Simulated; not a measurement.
# Cr2S8F2, a composed functional: a self-consistent calculation at fixed positions

Program: an electronic-structure code (development build), plane waves with its own PAW datasets. The cell is a known structure type with other elements put in, at an estimated volume. It was generated, and needn't be a real material.

## Input

Lengths are in Å, energies in eV and positions fractional. Keys for the starting density, mixing and convergence are left out.

```yaml
crystal:
  lattice:
    - [5.29597423, 3.53389754, 0.0]
    - [5.29597423, -3.53389754, 0.0]
    - [0.19625916, 0.0, -5.97917514]
  atoms:
    - { symbol: Cr, position: [0.5095, 0.4905, 0.0] }
    - { symbol: S, position: [0.8878, 0.3728, 0.8548] }
    - { symbol: S, position: [0.6272, 0.1122, 0.1452] }
    - { symbol: S, position: [0.3656, 0.8468, 0.8066] }
    - { symbol: S, position: [0.1532, 0.6344, 0.1934] }
    - { symbol: S, position: [0.6595, 0.6099, 0.3007] }
    - { symbol: S, position: [0.3901, 0.3405, 0.6993] }
    - { symbol: Cr, position: [0.0, 0.0, 0.0] }
    - { symbol: F, position: [0.5559, 0.0383, 0.8345] }
    - { symbol: F, position: [0.9617, 0.4441, 0.1655] }
    - { symbol: S, position: [0.1251, 0.1419, 0.2993] }
    - { symbol: S, position: [0.8581, 0.8749, 0.7007] }
kpoints:
  mp_grid: { grid: [3, 3, 3], shift: [0.0, 0.0, 0.5] }
magnetization:
  spin_polarized: false
scf:
  occupations: { method: gaussian, width: 0.1169 }
  lower_state_search: "off"
hamiltonian:
  pseudopotentials: { kind: paw }
  xc:
    exchange: { pbe: { weight: 1.0, kappa: 1.123, mu: 0.1483 } }
    correlation: pbesol
basis:
  ecutwfc: 420
```

## Result

- Free energy: -15444.6898 eV per cell, -1287.0575 eV per atom (its zero depends on the PAW datasets)
- Energy extrapolated to zero smearing: -15444.6392 eV per cell
- Valence electrons: 90
- k-points at the start of the run: 10
- Spin: not polarised

Electrons near each atom are the smooth valence density's integral over a sphere (radii in Å: Cr 1.40, S 1.32, F 0.96). The spheres may overlap, only waves up to 11 Å⁻¹ are summed, and the values aren't ionic charges.

| Atom | Electrons |
|---|---|
| Cr 1 | 13.64 |
| S 2 | 5.18 |
| S 3 | 5.18 |
| S 4 | 5.18 |
| S 5 | 5.18 |
| S 6 | 5.09 |
| S 7 | 5.09 |
| Cr 8 | 13.64 |
| F 9 | 6.70 |
| F 10 | 6.70 |
| S 11 | 5.10 |
| S 12 | 5.10 |

Long-wave Fourier components of the smooth valence density, as its integral over the cell times exp(-iG·r), in electrons:

| h k l | d, Å | Re | Im |
|---|---|---|---|
| 0 0 1 | 5.979 | 34.6 | 0.00 |
| 0 1 0 | 5.878 | 0.21 | -4.83 |
| 1 0 0 | 5.878 | 0.21 | 4.83 |
| 1 1 0 | 5.293 | 13.1 | 0.00 |
| 0 1 1 | 4.230 | -0.48 | 7.77 |
| 1 0 1 | 4.230 | -0.48 | -7.77 |
| 0 1 -1 | 4.154 | 0.78 | -14.0 |
| 1 0 -1 | 4.154 | 0.78 | 14.0 |
| 1 1 1 | 4.029 | 10.7 | 0.00 |
| 1 1 -1 | 3.900 | 24.3 | 0.00 |
| 1 -1 0 | 3.534 | 9.15 | 0.09 |
| 1 2 0 | 3.157 | -0.48 | 10.4 |
| 2 1 0 | 3.157 | -0.48 | -10.4 |
| 1 -1 1 | 3.042 | 5.41 | 0.33 |

This state isn't known to be the ground state.
